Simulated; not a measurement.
# Na2Au2O4Cu2Si2Sr, a composed functional +U: a self-consistent calculation at fixed positions

Program: an electronic-structure code (development build), plane waves with its own PAW datasets. The cell is a stack of two films. It was generated, and needn't be a real material.

## Input

Lengths are in Å, energies in eV and positions fractional. Keys for the starting density, mixing and convergence are left out.

```yaml
crystal:
  lattice:
    - [6.102348, 0.023535, -0.027605]
    - [1.418825, -3.935298, -0.035571]
    - [-0.046807, 0.076721, 10.18214]
  atoms:
    - { symbol: Na, position: [0.127717, 0.564991, 0.215904] }
    - { symbol: Na, position: [0.384844, 0.972466, 0.4687] }
    - { symbol: Au, position: [0.793837, 0.228492, 0.21019] }
    - { symbol: Au, position: [0.712866, 0.309557, 0.499145] }
    - { symbol: O, position: [0.512963, 0.378056, 0.355527] }
    - { symbol: O, position: [0.034096, 0.145423, 0.083895] }
    - { symbol: O, position: [0.011998, 0.093763, 0.339985] }
    - { symbol: O, position: [0.545761, 0.388078, 0.068792] }
    - { symbol: Cu, position: [0.499797, 0.369758, 0.702029], spin: 1.0 }
    - { symbol: Cu, position: [0.638897, 0.787653, 0.887342], spin: 1.0 }
    - { symbol: Si, position: [0.412375, 0.433906, 0.95193] }
    - { symbol: Si, position: [0.760913, 0.763717, 0.646725] }
    - { symbol: Sr, position: [0.075207, 0.070282, 0.785494] }
kpoints:
  mp_grid: { grid: [3, 5, 2], shift: [0.0, 0.5, 0.0] }
magnetization:
  spin_polarized: true
scf:
  occupations: { method: fermi_dirac }
hamiltonian:
  pseudopotentials: { kind: paw }
  xc:
    exchange: { pbe: { weight: 1.0, kappa: 1.072, mu: 0.1169 } }
    correlation: pbe
  hubbard:
    projectors: all-electron-ortho-atomic
    sites: [{ species: Cu, l: d, u_eff: 5.54 }]
basis:
  ecutwfc: 420
```

## Result

- Free energy: -49021.9062 eV per cell, -3770.9159 eV per atom (its zero depends on the PAW datasets)
- Energy extrapolated to zero smearing: -49021.8223 eV per cell
- Valence electrons: 136
- k-points at the start of the run: 16
- Spin: collinear, with every site's spin moment under 0.01 μB

Electrons near each atom are the smooth valence density's integral over a sphere (radii in Å: Na 1.40, Au 1.40, O 0.95, Cu 1.40, Si 1.40, Sr 1.40). The spheres may overlap, only waves up to 11 Å⁻¹ are summed, and the values aren't ionic charges.

| Atom | Electrons |
|---|---|
| Na 1 | 8.33 |
| Na 2 | 8.34 |
| Au 3 | 18.47 |
| Au 4 | 18.26 |
| O 5 | 5.65 |
| O 6 | 5.55 |
| O 7 | 5.65 |
| O 8 | 5.93 |
| Cu 9 | 18.56 |
| Cu 10 | 18.35 |
| Si 11 | 5.19 |
| Si 12 | 3.24 |
| Sr 13 | 8.00 |

Long-wave Fourier components of the smooth valence density, as its integral over the cell times exp(-iG·r), in electrons:

| h k l | d, Å | Re | Im |
|---|---|---|---|
| 0 0 1 | 10.181 | -4.84 | -0.30 |
| 1 0 0 | 5.749 | -23.6 | 32.3 |
| 0 0 2 | 5.090 | -12.0 | 2.99 |
| 1 0 -1 | 5.013 | 6.92 | 25.9 |
| 1 0 1 | 4.998 | 9.11 | -27.9 |
| 0 1 0 | 3.940 | -6.24 | -34.0 |
| 1 1 0 | 3.921 | 34.7 | -3.69 |
| 1 0 -2 | 3.818 | -9.45 | 12.5 |
| 1 0 2 | 3.804 | -14.5 | -1.02 |
| 0 1 -1 | 3.693 | 18.0 | 19.5 |
| 1 1 -1 | 3.680 | -15.5 | 12.7 |
| 0 1 1 | 3.656 | -13.9 | 18.3 |
| 1 1 1 | 3.638 | -16.7 | -18.1 |
| 0 0 3 | 3.394 | -18.3 | -0.09 |

This state isn't known to be the ground state.
